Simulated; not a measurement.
# Ir3Gd, a composed functional: a self-consistent calculation at fixed positions

Program: an electronic-structure code (development build), plane waves with its own PAW datasets. The cell is a known structure type with other elements put in, at an estimated volume. It was generated, and needn't be a real material.

## Input

Lengths are in Å, energies in eV and positions fractional. Keys for the starting density, mixing and convergence are left out.

```yaml
crystal:
  lattice:
    - [3.950535, 0.0, 0.0]
    - [0.0, 3.950535, 0.0]
    - [0.0, 0.0, 3.950535]
  atoms:
    - { symbol: Ir, position: [0.0, 0.5, 0.5] }
    - { symbol: Ir, position: [0.5, 0.0, 0.5] }
    - { symbol: Ir, position: [0.5, 0.5, 0.0] }
    - { symbol: Gd, position: [0.0, 0.0, 0.0] }
kpoints:
  mp_grid: { grid: [3, 3, 3], shift: [0, 0, 0] }
magnetization:
  spin_polarized: false
scf:
  occupations: { method: gaussian, width: 0.0161 }
hamiltonian:
  pseudopotentials: { kind: paw }
  xc: { exchange: pbe, correlation: pbe, exx: { coeff: 0.081 } }
basis:
  ecutwfc: 420
```

## Result

The hybrid ran on the mesh above. Its free energy and density were then corrected to a 5×5×5 mesh, by adding the change that a PBE run showed between the two meshes.

- Free energy: -45129.8745 eV per cell, -11282.4686 eV per atom (its zero depends on the PAW datasets)
- Valence electrons: 69
- Spin: not polarised

Electrons near each atom are the smooth valence density's integral over a sphere (radii in Å: Ir 1.40, Gd 1.40). The spheres may overlap, only waves up to 11 Å⁻¹ are summed, and the values aren't ionic charges.

| Atom | Electrons |
|---|---|
| Ir 1 | 16.15 |
| Ir 2 | 16.15 |
| Ir 3 | 16.15 |
| Gd 4 | 16.44 |

Long-wave Fourier components of the smooth valence density, as its integral over the cell times exp(-iG·r), in electrons:

| h k l | d, Å | Re | Im |
|---|---|---|---|
| 0 0 1 | 3.950 | 0.58 | 0.00 |
| 0 1 0 | 3.950 | 0.58 | 0.00 |
| 1 0 0 | 3.950 | 0.57 | 0.00 |
| 0 1 1 | 2.793 | 0.60 | 0.00 |
| 0 1 -1 | 2.793 | 0.59 | 0.00 |
| 1 0 1 | 2.793 | 0.59 | 0.00 |
| 1 0 -1 | 2.793 | 0.60 | 0.00 |
| 1 1 0 | 2.793 | 0.59 | 0.00 |
| 1 -1 0 | 2.793 | 0.60 | 0.00 |
| 1 1 1 | 2.281 | 28.9 | 0.00 |
| 1 1 -1 | 2.281 | 28.9 | 0.00 |
| 1 -1 1 | 2.281 | 28.9 | 0.00 |
| 1 -1 -1 | 2.281 | 28.9 | 0.00 |
| 0 0 2 | 1.975 | 22.9 | 0.00 |

This state isn't known to be the ground state.
